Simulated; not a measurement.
# Si4Re4La2, a composed functional: a self-consistent calculation at fixed positions

Program: an electronic-structure code (development build), plane waves with its own PAW datasets. The cell is strained, with displaced atoms. It was generated, and needn't be a real material.

## Input

Lengths are in Å, energies in eV and positions fractional. Keys for the starting density, mixing and convergence are left out.

```yaml
crystal:
  lattice:
    - [0.022623, 4.093693, 0.021598]
    - [4.184339, 0.023118, 0.030565]
    - [2.027576, 2.003597, -10.430912]
  atoms:
    - { symbol: Si, position: [0.657171, 0.382776, 0.27451] }
    - { symbol: Si, position: [0.359429, 0.652784, 0.703886] }
    - { symbol: Re, position: [0.981539, 0.725215, 0.601445] }
    - { symbol: Re, position: [0.003309, 0.246928, 0.430831] }
    - { symbol: Re, position: [0.493429, 0.21608, 0.580653] }
    - { symbol: Re, position: [0.512409, 0.76527, 0.402912] }
    - { symbol: La, position: [0.099067, 0.927464, 0.187827] }
    - { symbol: La, position: [0.853106, 0.054482, 0.815153] }
    - { symbol: Si, position: [0.652611, 0.466672, 0.06713] }
    - { symbol: Si, position: [0.331686, 0.520223, 0.939225] }
kpoints:
  mp_grid: { grid: [5, 5, 2], shift: [0.5, 0.0, 0.5] }
magnetization:
  spin_polarized: false
scf:
  occupations: { method: fermi_dirac }
  lower_state_search: "off"
hamiltonian:
  pseudopotentials: { kind: paw }
  xc: { exchange: rpbe, correlation: pbe }
basis:
  ecutwfc: 420
```

## Result

- Free energy: -58598.7219 eV per cell, -5859.8722 eV per atom (its zero depends on the PAW datasets)
- Energy extrapolated to zero smearing: -58598.6258 eV per cell
- Valence electrons: 98
- k-points at the start of the run: 25
- Spin: not polarised

Electrons near each atom are the smooth valence density's integral over a sphere (radii in Å: Si 1.40, Re 1.40, La 1.40). The spheres may overlap, only waves up to 11 Å⁻¹ are summed, and the values aren't ionic charges.

| Atom | Electrons |
|---|---|
| Si 1 | 4.16 |
| Si 2 | 4.56 |
| Re 3 | 14.15 |
| Re 4 | 13.93 |
| Re 5 | 14.00 |
| Re 6 | 13.81 |
| La 7 | 8.42 |
| La 8 | 8.39 |
| Si 9 | 3.74 |
| Si 10 | 3.59 |

Long-wave Fourier components of the smooth valence density, as its integral over the cell times exp(-iG·r), in electrons:

| h k l | d, Å | Re | Im |
|---|---|---|---|
| 0 0 1 | 10.456 | -35.5 | 0.92 |
| 0 0 2 | 5.228 | 10.1 | -1.88 |
| 0 1 0 | 4.114 | 6.57 | 0.97 |
| 0 1 1 | 4.091 | 1.20 | 1.44 |
| 1 0 0 | 4.025 | 4.05 | 2.72 |
| 1 0 1 | 4.009 | -1.66 | 1.09 |
| 0 1 -1 | 3.610 | -1.76 | 1.23 |
| 0 1 2 | 3.565 | -2.92 | -4.59 |
| 1 0 -1 | 3.546 | 4.52 | -1.91 |
| 1 0 2 | 3.514 | -8.13 | -3.77 |
| 0 0 3 | 3.485 | -3.58 | 0.73 |
| 0 1 -2 | 2.979 | -6.58 | -5.83 |
| 1 1 1 | 2.942 | -11.7 | -0.65 |
| 1 0 -2 | 2.941 | 0.16 | 1.90 |

This state isn't known to be the ground state.
